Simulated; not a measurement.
# Pb2Ni3S2, r2SCAN: a self-consistent calculation at fixed positions

Program: an electronic-structure code (development build), plane waves with its own PAW datasets. The cell is strained, with displaced atoms. It was generated, and needn't be a real material.

## Input

Lengths are in Å, energies in eV and positions fractional. Keys for the starting density, mixing and convergence are left out.

```yaml
crystal:
  lattice:
    - [2.917256, -1.766484, -4.694017]
    - [-0.064098, 3.242527, -4.630579]
    - [2.779433, 1.612898, 4.663919]
  atoms:
    - { symbol: Pb, position: [0.983847, 0.989395, 0.962236] }
    - { symbol: Pb, position: [0.539283, 0.510032, 0.519206] }
    - { symbol: Ni, position: [0.454575, 0.033017, 0.478286] }
    - { symbol: Ni, position: [0.003771, 0.487795, 0.514849] }
    - { symbol: Ni, position: [0.031929, 0.975397, 0.494271] }
    - { symbol: S, position: [0.280578, 0.33104, 0.876987] }
    - { symbol: S, position: [0.70895, 0.691898, 0.117622] }
kpoints:
  mp_grid: { grid: [4, 4, 4], shift: [0.5, 0.5, 0.0] }
magnetization:
  spin_polarized: false
scf:
  occupations: { method: fermi_dirac, width: 0.0294 }
  lower_state_search: "off"
hamiltonian:
  pseudopotentials: { kind: paw }
  xc: r2scan
basis:
  ecutwfc: 500
```

## Result

- Free energy: -43190.1821 eV per cell, -6170.0260 eV per atom (its zero depends on the PAW datasets)
- Energy extrapolated to zero smearing: -43190.1765 eV per cell
- Valence electrons: 94
- k-points at the start of the run: 32
- Spin: not polarised

Electrons near each atom are the smooth valence density's integral over a sphere (radii in Å: Pb 1.40, Ni 1.38, S 1.32). The spheres may overlap, only waves up to 11 Å⁻¹ are summed, and the values aren't ionic charges.

| Atom | Electrons |
|---|---|
| Pb 1 | 11.98 |
| Pb 2 | 12.01 |
| Ni 3 | 17.49 |
| Ni 4 | 17.72 |
| Ni 5 | 17.47 |
| S 6 | 5.37 |
| S 7 | 5.28 |

Long-wave Fourier components of the smooth valence density, as its integral over the cell times exp(-iG·r), in electrons:

| h k l | d, Å | Re | Im |
|---|---|---|---|
| 1 0 0 | 4.775 | 14.6 | -4.48 |
| 1 1 -1 | 4.662 | 14.6 | 3.99 |
| 0 1 0 | 4.619 | 11.8 | -0.43 |
| 0 0 1 | 4.556 | -41.2 | 2.50 |
| 1 0 -1 | 4.064 | -2.34 | 2.19 |
| 0 1 -1 | 4.057 | -2.55 | 5.51 |
| 1 1 0 | 3.965 | -2.72 | -3.78 |
| 1 -1 0 | 2.913 | 6.48 | -10.3 |
| 2 1 -1 | 2.899 | 5.93 | -0.51 |
| 1 0 1 | 2.845 | 1.41 | 9.13 |
| 1 1 -2 | 2.831 | 3.58 | -5.02 |
| 1 2 -1 | 2.826 | 4.82 | -9.72 |
| 0 1 1 | 2.780 | 1.83 | -1.09 |
| 2 0 -1 | 2.495 | -35.4 | 1.30 |

This state isn't known to be the ground state.
